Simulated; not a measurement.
# CTl, PBE0: a self-consistent calculation at fixed positions

Program: an electronic-structure code (development build), plane waves with its own PAW datasets. The cell is a crystal's, with a point defect. It was generated, and needn't be a real material.

## Input

Lengths are in Å, energies in eV and positions fractional. Keys for the starting density, mixing and convergence are left out.

```yaml
crystal:
  lattice:
    - [4.088433, -0.011441, -0.01477]
    - [-0.011441, 4.215684, 0.020696]
    - [-0.01477, 0.020696, 4.086661]
  atoms:
    - { symbol: C, position: [0.040533, 0.019677, 0.043441] }
    - { symbol: Tl, position: [0.520551, 0.542657, 0.509141] }
kpoints:
  mp_grid: { grid: [3, 3, 3], shift: [0, 0, 0] }
magnetization:
  spin_polarized: false
scf:
  occupations: { method: gaussian, width: 0.1309 }
hamiltonian:
  pseudopotentials: { kind: paw }
  xc: pbe0
basis:
  ecutwfc: 420
```

## Result

The hybrid ran on the mesh above. Its free energy and density were then corrected to a 5×4×5 mesh, by adding the change that a PBE run showed between the two meshes.

- Free energy: -11687.7232 eV per cell, -5843.8616 eV per atom (its zero depends on the PAW datasets)
- Valence electrons: 17
- k-points at the start of the run: 14
- Spin: not polarised

Electrons near each atom are the smooth valence density's integral over a sphere (radii in Å: C 1.06, Tl 1.40). The spheres may overlap, only waves up to 11 Å⁻¹ are summed, and the values aren't ionic charges.

| Atom | Electrons |
|---|---|
| C 1 | 2.88 |
| Tl 2 | 11.06 |

Long-wave Fourier components of the smooth valence density, as its integral over the cell times exp(-iG·r), in electrons:

| h k l | d, Å | Re | Im |
|---|---|---|---|
| 0 1 0 | 4.215 | -5.87 | 2.04 |
| 1 0 0 | 4.088 | -6.06 | 0.43 |
| 0 0 1 | 4.086 | -6.14 | -0.26 |
| 0 1 1 | 2.949 | 8.27 | -2.95 |
| 1 -1 0 | 2.943 | 8.69 | 0.67 |
| 1 1 0 | 2.927 | 8.09 | -3.35 |
| 0 1 -1 | 2.920 | 8.56 | -1.10 |
| 1 0 -1 | 2.901 | 8.64 | -0.44 |
| 1 0 1 | 2.880 | 8.20 | -2.22 |
| 1 -1 -1 | 2.402 | -3.79 | -0.83 |
| 1 1 1 | 2.381 | -3.57 | 1.44 |
| 1 1 -1 | 2.377 | -3.48 | 1.58 |
| 1 -1 1 | 2.374 | -3.88 | -0.96 |
| 0 2 0 | 2.108 | 4.75 | -2.46 |

This state isn't known to be the ground state.
